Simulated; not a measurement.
# Sr2Cl2I2, a composed functional: a self-consistent calculation at fixed positions

Program: an electronic-structure code (development build), plane waves with its own PAW datasets. The cell is a known structure type with other elements put in, then strained and with its atoms displaced. It was generated, and needn't be a real material.

## Input

Lengths are in Å, energies in eV and positions fractional. Keys for the starting density, mixing and convergence are left out.

```yaml
crystal:
  lattice:
    - [4.785415, 0.008141, -0.05627]
    - [0.008141, 4.702121, -0.072609]
    - [-0.095419, -0.123126, 8.040393]
  atoms:
    - { symbol: Sr, position: [0.231194, 0.251962, 0.2103] }
    - { symbol: Sr, position: [0.750994, 0.752758, 0.786578] }
    - { symbol: Cl, position: [0.237141, 0.245452, 0.656321] }
    - { symbol: Cl, position: [0.763718, 0.731101, 0.34193] }
    - { symbol: I, position: [0.759879, 0.233901, 0.009045] }
    - { symbol: I, position: [0.259962, 0.754899, 0.004714] }
kpoints:
  mp_grid: { grid: [4, 4, 3], shift: [0.5, 0.5, 0.0] }
magnetization:
  spin_polarized: false
scf:
  occupations: { method: fermi_dirac }
  lower_state_search: "off"
hamiltonian:
  pseudopotentials: { kind: paw }
  xc:
    exchange: { pbe: { weight: 1.0, kappa: 0.595, mu: 0.1175 } }
    correlation: pbesol
basis:
  ecutwfc: 420
```

## Result

- Free energy: -23948.6607 eV per cell, -3991.4435 eV per atom (its zero depends on the PAW datasets)
- Energy extrapolated to zero smearing: -23948.6607 eV per cell
- Valence electrons: 68
- k-points at the start of the run: 24
- Spin: not polarised

Electrons near each atom are the smooth valence density's integral over a sphere (radii in Å: Sr 1.40, Cl 1.28, I 1.40). The spheres may overlap, only waves up to 11 Å⁻¹ are summed, and the values aren't ionic charges.

| Atom | Electrons |
|---|---|
| Sr 1 | 8.20 |
| Sr 2 | 8.12 |
| Cl 3 | 6.14 |
| Cl 4 | 6.15 |
| I 5 | 15.40 |
| I 6 | 15.39 |

Long-wave Fourier components of the smooth valence density, as its integral over the cell times exp(-iG·r), in electrons:

| h k l | d, Å | Re | Im |
|---|---|---|---|
| 0 0 1 | 8.036 | 28.3 | -1.37 |
| 1 0 0 | 4.784 | 1.80 | 0.03 |
| 0 1 0 | 4.700 | 1.32 | 0.01 |
| 1 0 -1 | 4.154 | 3.19 | 0.65 |
| 0 1 -1 | 4.113 | 6.09 | -0.71 |
| 1 0 1 | 4.069 | -3.67 | -0.80 |
| 0 0 2 | 4.018 | 10.3 | -2.41 |
| 0 1 1 | 4.004 | -2.19 | 0.71 |
| 1 1 0 | 3.358 | 3.64 | -1.61 |
| 1 -1 0 | 3.348 | -3.63 | 2.28 |
| 1 1 -1 | 3.142 | 23.3 | 0.52 |
| 1 0 -2 | 3.113 | 10.1 | 0.07 |
| 0 1 -2 | 3.102 | 13.4 | 0.53 |
| 1 -1 1 | 3.097 | -22.6 | 3.51 |

This state isn't known to be the ground state.
